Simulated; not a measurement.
# Nb4Si8Co4, PBE: a self-consistent calculation at fixed positions

Program: an electronic-structure code (development build), plane waves with its own PAW datasets. The cell is a known structure type with other elements put in, at an estimated volume. It was generated, and needn't be a real material.

## Input

Lengths are in Å, energies in eV and positions fractional. Keys for the starting density, mixing and convergence are left out.

```yaml
crystal:
  lattice:
    - [6.800939, 0.0, 0.0]
    - [0.0, 3.511067, 0.0]
    - [0.0, 0.0, 9.22399]
  atoms:
    - { symbol: Nb, position: [0.135, 0.25, 0.13] }
    - { symbol: Nb, position: [0.365, 0.75, 0.63] }
    - { symbol: Nb, position: [0.635, 0.25, 0.37] }
    - { symbol: Nb, position: [0.865, 0.75, 0.87] }
    - { symbol: Si, position: [0.17, 0.25, 0.808] }
    - { symbol: Si, position: [0.33, 0.75, 0.308] }
    - { symbol: Si, position: [0.67, 0.25, 0.692] }
    - { symbol: Si, position: [0.83, 0.75, 0.192] }
    - { symbol: Si, position: [0.242, 0.25, 0.404] }
    - { symbol: Si, position: [0.258, 0.75, 0.904] }
    - { symbol: Si, position: [0.742, 0.25, 0.096] }
    - { symbol: Si, position: [0.758, 0.75, 0.596] }
    - { symbol: Co, position: [0.995, 0.25, 0.62] }
    - { symbol: Co, position: [0.505, 0.75, 0.12] }
    - { symbol: Co, position: [0.495, 0.25, 0.88] }
    - { symbol: Co, position: [0.005, 0.75, 0.38] }
kpoints:
  mp_grid: { grid: [3, 5, 2], shift: [0.0, 0.0, 0.0] }
magnetization:
  spin_polarized: false
scf:
  occupations: { method: fermi_dirac }
  lower_state_search: "off"
hamiltonian:
  pseudopotentials: { kind: paw }
  xc: pbe
basis:
  ecutwfc: 420
```

## Result

- Free energy: -43800.6099 eV per cell, -2737.5381 eV per atom (its zero depends on the PAW datasets)
- Energy extrapolated to zero smearing: -43800.4679 eV per cell
- Valence electrons: 152
- k-points at the start of the run: 12
- Spin: not polarised

Electrons near each atom are the smooth valence density's integral over a sphere (radii in Å: Nb 1.40, Si 1.40, Co 1.39). The spheres may overlap, only waves up to 11 Å⁻¹ are summed, and the values aren't ionic charges.

| Atom | Electrons |
|---|---|
| Nb 1 | 11.33 |
| Nb 2 | 11.33 |
| Nb 3 | 11.33 |
| Nb 4 | 11.33 |
| Si 5 | 4.55 |
| Si 6 | 4.55 |
| Si 7 | 4.55 |
| Si 8 | 4.55 |
| Si 9 | 4.33 |
| Si 10 | 4.33 |
| Si 11 | 4.33 |
| Si 12 | 4.33 |
| Co 13 | 17.12 |
| Co 14 | 17.12 |
| Co 15 | 17.12 |
| Co 16 | 17.12 |

Long-wave Fourier components of the smooth valence density, as its integral over the cell times exp(-iG·r), in electrons:

| h k l | d, Å | Re | Im |
|---|---|---|---|
| 1 0 1 | 5.474 | -24.6 | 0.00 |
| 1 0 -1 | 5.474 | -24.6 | 0.00 |
| 0 0 2 | 4.612 | -2.60 | 0.00 |
| 1 0 2 | 3.817 | -12.3 | 0.00 |
| 1 0 -2 | 3.817 | 12.3 | 0.00 |
| 2 0 0 | 3.401 | 40.6 | 0.00 |
| 0 1 1 | 3.281 | 16.5 | 0.00 |
| 0 1 -1 | 3.281 | -16.5 | 0.00 |
| 2 0 1 | 3.191 | -19.2 | 0.00 |
| 2 0 -1 | 3.191 | 19.2 | 0.00 |
| 1 1 1 | 2.955 | -12.6 | 0.00 |
| 1 1 -1 | 2.955 | -12.6 | 0.00 |
| 1 -1 1 | 2.955 | 12.6 | 0.00 |
| 1 -1 -1 | 2.955 | 12.6 | 0.00 |

This state isn't known to be the ground state.
